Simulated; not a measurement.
# Pt2LaK, PBE: a self-consistent calculation at fixed positions

Program: an electronic-structure code (development build), plane waves with its own PAW datasets. The cell is a known structure type with other elements put in, at an estimated volume. It was generated, and needn't be a real material.

## Input

Lengths are in Å, energies in eV and positions fractional. Keys for the starting density, mixing and convergence are left out.

```yaml
crystal:
  lattice:
    - [4.159799, 0.0, 0.0]
    - [-2.079899, 3.602496, 0.0]
    - [-2.079899, 1.200832, 7.129201]
  atoms:
    - { symbol: Pt, position: [0.23718, 0.76282, 0.71154] }
    - { symbol: Pt, position: [0.76282, 0.23718, 0.28846] }
    - { symbol: La, position: [0.5, 0.5, 0.5] }
    - { symbol: K, position: [0.0, 0.0, 0.0] }
kpoints:
  mp_grid: { grid: [5, 5, 3], shift: [0.0, 0.0, 0.0] }
magnetization:
  spin_polarized: false
scf:
  occupations: { method: fermi_dirac }
  lower_state_search: "off"
hamiltonian:
  pseudopotentials: { kind: paw }
  xc: pbe
basis:
  ecutwfc: 420
```

## Result

- Free energy: -32835.6723 eV per cell, -8208.9181 eV per atom (its zero depends on the PAW datasets)
- Energy extrapolated to zero smearing: -32835.6691 eV per cell
- Valence electrons: 56
- k-points at the start of the run: 24
- Spin: not polarised

Electrons near each atom are the smooth valence density's integral over a sphere (radii in Å: Pt 1.40, La 1.40, K 1.40). The spheres may overlap, only waves up to 11 Å⁻¹ are summed, and the values aren't ionic charges.

| Atom | Electrons |
|---|---|
| Pt 1 | 17.04 |
| Pt 2 | 17.04 |
| La 3 | 8.43 |
| K 4 | 7.92 |

Long-wave Fourier components of the smooth valence density, as its integral over the cell times exp(-iG·r), in electrons:

| h k l | d, Å | Re | Im |
|---|---|---|---|
| 0 0 1 | 7.129 | -8.96 | 0.00 |
| 0 0 2 | 3.565 | -11.2 | 0.00 |
| 0 1 0 | 3.553 | 2.66 | 0.00 |
| 1 0 0 | 3.553 | 2.66 | 0.00 |
| 1 -1 -1 | 3.553 | 2.66 | 0.00 |
| 0 1 1 | 3.414 | -13.5 | 0.00 |
| 1 0 -1 | 3.414 | -13.5 | 0.00 |
| 1 -1 0 | 3.414 | -13.5 | 0.00 |
| 0 1 -1 | 2.988 | 29.7 | 0.00 |
| 1 0 1 | 2.988 | 29.7 | 0.00 |
| 1 -1 -2 | 2.988 | 29.7 | 0.00 |
| 0 1 2 | 2.756 | 9.13 | 0.00 |
| 1 0 -2 | 2.756 | 9.13 | 0.00 |
| 1 -1 1 | 2.756 | 9.13 | 0.00 |

This state isn't known to be the ground state.
